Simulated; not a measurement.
# HfGe6Ru6, PBE: a self-consistent calculation at fixed positions

Program: an electronic-structure code (development build), plane waves with its own PAW datasets. The cell is a known structure type with other elements put in, then strained and with its atoms displaced. It was generated, and needn't be a real material.

## Input

Lengths are in Å, energies in eV and positions fractional. Keys for the starting density, mixing and convergence are left out.

```yaml
crystal:
  lattice:
    - [5.058807, -0.013788, 0.017463]
    - [-2.541344, 4.429594, -0.012048]
    - [0.027854, -0.006108, 8.086305]
  atoms:
    - { symbol: Hf, position: [0.0049, 0.01231, 0.008398] }
    - { symbol: Ge, position: [0.334148, 0.677712, 0.499772] }
    - { symbol: Ge, position: [0.671961, 0.328248, 0.497158] }
    - { symbol: Ge, position: [0.340072, 0.68271, 0.998204] }
    - { symbol: Ge, position: [0.667257, 0.333, 0.002729] }
    - { symbol: Ge, position: [0.003888, 0.008064, 0.343747] }
    - { symbol: Ge, position: [0.991618, 0.986761, 0.650407] }
    - { symbol: Ru, position: [0.508693, 0.021349, 0.255451] }
    - { symbol: Ru, position: [0.483668, 0.500419, 0.251909] }
    - { symbol: Ru, position: [0.003877, 0.512241, 0.249991] }
    - { symbol: Ru, position: [0.002963, 0.504689, 0.751238] }
    - { symbol: Ru, position: [0.486971, 0.485224, 0.745207] }
    - { symbol: Ru, position: [0.504346, 0.99482, 0.760024] }
kpoints:
  mp_grid: { grid: [4, 4, 3], shift: [0.0, 0.5, 0.0] }
magnetization:
  spin_polarized: false
scf:
  occupations: { method: fermi_dirac }
  lower_state_search: "off"
hamiltonian:
  pseudopotentials: { kind: paw }
  xc: pbe
basis:
  ecutwfc: 420
```

## Result

- Free energy: -76763.1848 eV per cell, -5904.8604 eV per atom (its zero depends on the PAW datasets)
- Energy extrapolated to zero smearing: -76762.9969 eV per cell
- Valence electrons: 206
- k-points at the start of the run: 24
- Spin: not polarised

Electrons near each atom are the smooth valence density's integral over a sphere (radii in Å: Hf 1.40, Ge 1.40, Ru 1.40). The spheres may overlap, only waves up to 11 Å⁻¹ are summed, and the values aren't ionic charges.

| Atom | Electrons |
|---|---|
| Hf 1 | 23.94 |
| Ge 2 | 13.54 |
| Ge 3 | 13.55 |
| Ge 4 | 13.67 |
| Ge 5 | 13.64 |
| Ge 6 | 13.35 |
| Ge 7 | 13.25 |
| Ru 8 | 15.84 |
| Ru 9 | 15.79 |
| Ru 10 | 15.83 |
| Ru 11 | 15.78 |
| Ru 12 | 15.76 |
| Ru 13 | 15.79 |

Long-wave Fourier components of the smooth valence density, as its integral over the cell times exp(-iG·r), in electrons:

| h k l | d, Å | Re | Im |
|---|---|---|---|
| 0 0 1 | 8.086 | 9.21 | -1.92 |
| 0 1 0 | 4.423 | -2.05 | -1.62 |
| 1 -1 0 | 4.402 | -5.90 | 0.76 |
| 1 0 0 | 4.381 | -3.98 | -1.66 |
| 0 0 2 | 4.043 | -14.7 | -0.05 |
| 0 1 -1 | 3.883 | 10.2 | -0.30 |
| 0 1 1 | 3.878 | 6.20 | -2.42 |
| 1 -1 1 | 3.877 | 6.47 | -0.38 |
| 1 0 1 | 3.861 | 6.76 | -1.89 |
| 1 -1 -1 | 3.855 | 7.70 | 1.82 |
| 1 0 -1 | 3.844 | 7.31 | 0.48 |
| 1 -1 2 | 2.988 | 8.15 | -4.22 |
| 0 1 -2 | 2.986 | 11.5 | 0.07 |
| 0 1 2 | 2.982 | 13.1 | -0.02 |

This state isn't known to be the ground state.
